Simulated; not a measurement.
# CuTe2Zr2, PBE: a self-consistent calculation at fixed positions

Program: an electronic-structure code (development build), plane waves with its own PAW datasets. The cell is a crystal's, with a point defect. It was generated, and needn't be a real material.

## Input

Lengths are in Å, energies in eV and positions fractional. Keys for the starting density, mixing and convergence are left out.

```yaml
crystal:
  lattice:
    - [3.656454, -0.043505, -0.004486]
    - [-0.043505, 3.742679, 0.023593]
    - [-0.009977, 0.052478, 8.233958]
  atoms:
    - { symbol: Cu, position: [0.476331, 0.538193, 0.983048] }
    - { symbol: Te, position: [0.046498, 0.49075, 0.625953] }
    - { symbol: Te, position: [0.489661, 0.02279, 0.3789] }
    - { symbol: Zr, position: [0.044324, 0.50808, 0.22739] }
    - { symbol: Zr, position: [0.580566, 0.054939, 0.74412] }
kpoints:
  mp_grid: { grid: [5, 5, 3], shift: [0.0, 0.0, 0.5] }
magnetization:
  spin_polarized: false
scf:
  occupations: { method: fermi_dirac }
  lower_state_search: "off"
hamiltonian:
  pseudopotentials: { kind: paw }
  xc: pbe
basis:
  ecutwfc: 420
```

## Result

- Free energy: -28952.8722 eV per cell, -5790.5744 eV per atom (its zero depends on the PAW datasets)
- Energy extrapolated to zero smearing: -28952.8030 eV per cell
- Valence electrons: 75
- k-points at the start of the run: 38
- Spin: not polarised

Electrons near each atom are the smooth valence density's integral over a sphere (radii in Å: Cu 1.40, Te 1.40, Zr 1.40). The spheres may overlap, only waves up to 11 Å⁻¹ are summed, and the values aren't ionic charges.

| Atom | Electrons |
|---|---|
| Cu 1 | 18.46 |
| Te 2 | 14.44 |
| Te 3 | 14.36 |
| Zr 4 | 10.06 |
| Zr 5 | 10.27 |

Long-wave Fourier components of the smooth valence density, as its integral over the cell times exp(-iG·r), in electrons:

| h k l | d, Å | Re | Im |
|---|---|---|---|
| 0 0 1 | 8.233 | -1.68 | 2.37 |
| 0 0 2 | 4.117 | 0.81 | 0.62 |
| 0 1 0 | 3.742 | -15.9 | -0.63 |
| 1 0 0 | 3.656 | -15.5 | -4.67 |
| 0 1 1 | 3.423 | -14.5 | 2.24 |
| 0 1 -1 | 3.390 | -17.8 | 8.33 |
| 1 0 -1 | 3.344 | -10.2 | -0.47 |
| 1 0 1 | 3.338 | -16.5 | 0.32 |
| 0 1 2 | 2.787 | -12.7 | 20.4 |
| 0 1 -2 | 2.752 | -12.4 | -10.6 |
| 0 0 3 | 2.744 | 23.8 | 3.38 |
| 1 0 -2 | 2.736 | -12.5 | 17.5 |
| 1 0 2 | 2.731 | -15.8 | -23.9 |
| 1 -1 0 | 2.646 | -13.2 | 8.23 |

This state isn't known to be the ground state.
